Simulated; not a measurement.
# O6Hf2HgW, r2SCAN: a self-consistent calculation at fixed positions

Program: an electronic-structure code (development build), plane waves with its own PAW datasets. The cell is a known structure type with other elements put in, at an estimated volume. It was generated, and needn't be a real material.

## Input

Lengths are in Å, energies in eV and positions fractional. Keys for the starting density, mixing and convergence are left out.

```yaml
crystal:
  lattice:
    - [0.0, 5.311719, 0.0]
    - [5.311719, 0.0, 0.0]
    - [2.655859, 2.655859, -4.117271]
  atoms:
    - { symbol: O, position: [0.2261, 0.2261, 0.5478] }
    - { symbol: O, position: [0.7739, 0.7739, 0.4522] }
    - { symbol: Hf, position: [0.75, 0.25, 0.5] }
    - { symbol: Hf, position: [0.25, 0.75, 0.5] }
    - { symbol: O, position: [0.2872, 0.207, 0.0] }
    - { symbol: O, position: [0.207, 0.7128, 0.0] }
    - { symbol: O, position: [0.7128, 0.793, 0.0] }
    - { symbol: O, position: [0.793, 0.2872, 0.0] }
    - { symbol: Hg, position: [0.5, 0.5, 0.0] }
    - { symbol: W, position: [0.0, 0.0, 0.0] }
kpoints:
  mp_grid: { grid: [4, 4, 5], shift: [0.0, 0.0, 0.0] }
magnetization:
  spin_polarized: false
scf:
  occupations: { method: fermi_dirac }
  lower_state_search: "off"
hamiltonian:
  pseudopotentials: { kind: paw }
  xc: r2scan
basis:
  ecutwfc: 500
```

## Result

- Free energy: -59094.6681 eV per cell, -5909.4668 eV per atom (its zero depends on the PAW datasets)
- Energy extrapolated to zero smearing: -59094.5602 eV per cell
- Valence electrons: 122
- k-points at the start of the run: 42
- Spin: not polarised

Electrons near each atom are the smooth valence density's integral over a sphere (radii in Å: O 0.95, Hf 1.40, Hg 1.40, W 1.40). The spheres may overlap, only waves up to 11 Å⁻¹ are summed, and the values aren't ionic charges.

| Atom | Electrons |
|---|---|
| O 1 | 5.80 |
| O 2 | 5.80 |
| Hf 3 | 23.60 |
| Hf 4 | 23.60 |
| O 5 | 5.90 |
| O 6 | 5.90 |
| O 7 | 5.90 |
| O 8 | 5.90 |
| Hg 9 | 19.81 |
| W 10 | 14.27 |

Long-wave Fourier components of the smooth valence density, as its integral over the cell times exp(-iG·r), in electrons:

| h k l | d, Å | Re | Im |
|---|---|---|---|
| 0 1 0 | 4.464 | -3.87 | 0.00 |
| 0 1 1 | 4.464 | -3.87 | 0.00 |
| 1 0 0 | 4.464 | -3.87 | 0.00 |
| 1 0 1 | 4.464 | -3.87 | 0.00 |
| 0 0 1 | 4.117 | -5.30 | 0.00 |
| 1 -1 0 | 3.756 | -6.72 | 0.00 |
| 1 1 1 | 3.756 | -6.72 | 0.00 |
| 1 -1 -1 | 2.775 | 42.0 | 0.00 |
| 1 1 0 | 2.775 | 42.0 | 0.00 |
| 1 1 2 | 2.775 | 42.0 | 0.00 |
| 1 -1 1 | 2.775 | 42.0 | 0.00 |
| 0 2 1 | 2.656 | 42.9 | 0.00 |
| 2 0 1 | 2.656 | 42.9 | 0.00 |
| 1 0 -1 | 2.438 | -7.74 | 0.00 |

This state isn't known to be the ground state.
